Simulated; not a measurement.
# Tl3Cd3Rh3, a composed functional: a self-consistent calculation at fixed positions

Program: an electronic-structure code (development build), plane waves with its own PAW datasets. The cell is a known structure type with other elements put in, then strained and with its atoms displaced. It was generated, and needn't be a real material.

## Input

Lengths are in Å, energies in eV and positions fractional. Keys for the starting density, mixing and convergence are left out.

```yaml
crystal:
  lattice:
    - [3.822696, 6.598963, 0.006159]
    - [-3.813901, 6.593886, -0.009339]
    - [0.007542, -0.000894, 3.706395]
  atoms:
    - { symbol: Tl, position: [0.393084, 0.614578, 0.980348] }
    - { symbol: Tl, position: [0.615977, 5.6e-05, 0.972811] }
    - { symbol: Tl, position: [0.003203, 0.38119, 0.911975] }
    - { symbol: Cd, position: [0.761499, 0.246936, 0.467764] }
    - { symbol: Cd, position: [0.275011, 0.967281, 0.453285] }
    - { symbol: Cd, position: [0.991946, 0.726672, 0.511278] }
    - { symbol: Rh, position: [0.298031, 0.321185, 0.527548] }
    - { symbol: Rh, position: [0.664538, 0.706188, 0.488524] }
    - { symbol: Rh, position: [0.012427, 0.041029, 0.959903] }
kpoints:
  mp_grid: { grid: [2, 2, 3], shift: [0, 0, 0] }
magnetization:
  spin_polarized: false
scf:
  occupations: { method: fermi_dirac, width: 0.013 }
hamiltonian:
  pseudopotentials: { kind: paw }
  xc:
    exchange: pbe
    correlation: pbe
    exx: { coeff: 0.468, omega: 0.146 }
basis:
  ecutwfc: 420
```

## Result

The hybrid ran on the mesh above. Its free energy and density were then corrected to a 3×3×5 mesh, by adding the change that a PBE run showed between the two meshes.

- Free energy: -78354.8156 eV per cell, -8706.0906 eV per atom (its zero depends on the PAW datasets)
- Valence electrons: 150
- k-points at the start of the run: 8
- Spin: not polarised

Electrons near each atom are the smooth valence density's integral over a sphere (radii in Å: Tl 1.40, Cd 1.40, Rh 1.40). The spheres may overlap, only waves up to 11 Å⁻¹ are summed, and the values aren't ionic charges.

| Atom | Electrons |
|---|---|
| Tl 1 | 11.22 |
| Tl 2 | 11.27 |
| Tl 3 | 11.42 |
| Cd 4 | 18.80 |
| Cd 5 | 18.93 |
| Cd 6 | 18.75 |
| Rh 7 | 16.22 |
| Rh 8 | 16.30 |
| Rh 9 | 16.54 |

Long-wave Fourier components of the smooth valence density, as its integral over the cell times exp(-iG·r), in electrons:

| h k l | d, Å | Re | Im |
|---|---|---|---|
| 1 0 0 | 6.613 | 13.6 | -1.34 |
| 0 1 0 | 6.605 | 14.1 | 0.31 |
| 1 1 0 | 6.596 | 2.59 | -7.61 |
| 1 -1 0 | 3.818 | 4.24 | -0.66 |
| 2 1 0 | 3.813 | 5.62 | 11.2 |
| 1 2 0 | 3.809 | 10.9 | -23.8 |
| 0 0 1 | 3.706 | -33.5 | 4.96 |
| 2 0 0 | 3.307 | -7.01 | 2.04 |
| 0 2 0 | 3.303 | -12.8 | -1.74 |
| 2 2 0 | 3.298 | 5.55 | -16.4 |
| 1 0 1 | 3.238 | 3.79 | 5.51 |
| 0 1 -1 | 3.237 | 1.99 | -1.65 |
| 1 1 -1 | 3.232 | 16.6 | 2.07 |
| 1 1 1 | 3.231 | 7.73 | -6.74 |

This state isn't known to be the ground state.
